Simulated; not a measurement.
# Ba2Cd2Sb2F2, r2SCAN: a self-consistent calculation at fixed positions

Program: an electronic-structure code (development build), plane waves with its own PAW datasets. The cell is strained, with displaced atoms. It was generated, and needn't be a real material.

## Input

Lengths are in Å, energies in eV and positions fractional. Keys for the starting density, mixing and convergence are left out.

```yaml
crystal:
  lattice:
    - [4.579231, 0.00202, 0.017768]
    - [0.00202, 4.600845, 0.009408]
    - [0.037792, 0.02001, 9.757997]
  atoms:
    - { symbol: Ba, position: [0.268161, 0.227492, 0.353195] }
    - { symbol: Ba, position: [0.751558, 0.832861, 0.62981] }
    - { symbol: Cd, position: [0.322712, 0.770699, 0.020062] }
    - { symbol: Cd, position: [0.725691, 0.188641, 0.01769] }
    - { symbol: Sb, position: [0.174149, 0.26147, 0.80959] }
    - { symbol: Sb, position: [0.752554, 0.802096, 0.189983] }
    - { symbol: F, position: [0.189158, 0.768009, 0.51184] }
    - { symbol: F, position: [0.748367, 0.29154, 0.484994] }
kpoints:
  mp_grid: { grid: [4, 4, 2], shift: [0.5, 0.0, 0.0] }
magnetization:
  spin_polarized: false
scf:
  occupations: { method: methfessel_paxton, width: 0.0213 }
  lower_state_search: "off"
hamiltonian:
  pseudopotentials: { kind: paw }
  xc: r2scan
basis:
  ecutwfc: 500
```

## Result

- Free energy: -43091.4102 eV per cell, -5386.4263 eV per atom (its zero depends on the PAW datasets)
- Energy extrapolated to zero smearing: -43091.4102 eV per cell
- Valence electrons: 104
- k-points at the start of the run: 16
- Spin: not polarised

Electrons near each atom are the smooth valence density's integral over a sphere (radii in Å: Ba 1.40, Cd 1.40, Sb 1.40, F 0.96). The spheres may overlap, only waves up to 11 Å⁻¹ are summed, and the values aren't ionic charges.

| Atom | Electrons |
|---|---|
| Ba 1 | 7.35 |
| Ba 2 | 7.40 |
| Cd 3 | 18.79 |
| Cd 4 | 18.89 |
| Sb 5 | 13.15 |
| Sb 6 | 13.40 |
| F 7 | 6.75 |
| F 8 | 6.74 |

Long-wave Fourier components of the smooth valence density, as its integral over the cell times exp(-iG·r), in electrons:

| h k l | d, Å | Re | Im |
|---|---|---|---|
| 0 0 1 | 9.758 | 23.3 | -5.19 |
| 0 0 2 | 4.879 | 25.8 | -7.91 |
| 0 1 0 | 4.601 | 14.2 | -0.05 |
| 1 0 0 | 4.579 | -2.53 | 3.35 |
| 0 1 1 | 4.168 | 19.6 | -2.84 |
| 1 0 1 | 4.158 | 3.09 | 7.50 |
| 0 1 -1 | 4.155 | -4.25 | 4.11 |
| 1 0 -1 | 4.133 | -21.8 | -5.47 |
| 0 1 2 | 3.354 | 27.1 | -3.89 |
| 1 0 2 | 3.352 | 9.20 | 6.02 |
| 0 1 -2 | 3.340 | -18.7 | 8.41 |
| 1 0 -2 | 3.326 | -27.8 | -2.35 |
| 0 0 3 | 3.253 | 4.83 | -9.15 |
| 1 1 0 | 3.247 | 10.1 | 0.87 |

This state isn't known to be the ground state.
